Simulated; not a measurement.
# GeBr2, PBE: a self-consistent calculation at fixed positions

Program: an electronic-structure code (development build), plane waves with its own PAW datasets. The cell is a known structure type with other elements put in, at an estimated volume. It was generated, and needn't be a real material.

## Input

Lengths are in Å, energies in eV and positions fractional. Keys for the starting density, mixing and convergence are left out.

```yaml
crystal:
  lattice:
    - [1.877041, 3.251126, 0.0]
    - [-1.877041, 3.251126, 0.0]
    - [0.0, 0.0, 6.081068]
  atoms:
    - { symbol: Ge, position: [0.0, 0.0, 0.0] }
    - { symbol: Br, position: [0.3333, 0.3334, 0.25] }
    - { symbol: Br, position: [0.3334, 0.3333, 0.75] }
kpoints:
  mp_grid: { grid: [6, 6, 3], shift: [0.0, 0.0, 0.0] }
magnetization:
  spin_polarized: false
scf:
  occupations: { method: fermi_dirac, width: 0.0296 }
  lower_state_search: "off"
hamiltonian:
  pseudopotentials: { kind: paw }
  xc: pbe
basis:
  ecutwfc: 420
```

## Result

- Free energy: -9861.5855 eV per cell, -3287.1952 eV per atom (its zero depends on the PAW datasets)
- Energy extrapolated to zero smearing: -9861.5855 eV per cell
- Valence electrons: 28
- k-points at the start of the run: 34
- Spin: not polarised

Electrons near each atom are the smooth valence density's integral over a sphere (radii in Å: Ge 1.40, Br 1.40). The spheres may overlap, only waves up to 11 Å⁻¹ are summed, and the values aren't ionic charges.

| Atom | Electrons |
|---|---|
| Ge 1 | 12.77 |
| Br 2 | 6.19 |
| Br 3 | 6.19 |

Long-wave Fourier components of the smooth valence density, as its integral over the cell times exp(-iG·r), in electrons:

| h k l | d, Å | Re | Im |
|---|---|---|---|
| 0 0 1 | 6.081 | 12.4 | 0.00 |
| 1 0 0 | 3.251 | 6.72 | -5.73 |
| 0 1 0 | 3.251 | 6.72 | -5.73 |
| 1 1 0 | 3.251 | 6.73 | 5.73 |
| 0 0 2 | 3.041 | 3.80 | 0.00 |
| 1 0 1 | 2.867 | 9.36 | -0.08 |
| 1 0 -1 | 2.867 | 9.36 | -0.07 |
| 0 1 1 | 2.867 | 9.36 | -0.07 |
| 0 1 -1 | 2.867 | 9.36 | -0.08 |
| 1 1 1 | 2.867 | 9.36 | 0.08 |
| 1 1 -1 | 2.867 | 9.36 | 0.08 |
| 0 1 2 | 2.221 | 9.22 | 2.15 |
| 0 1 -2 | 2.221 | 9.22 | 2.15 |
| 1 0 2 | 2.221 | 9.22 | 2.15 |

This state isn't known to be the ground state.
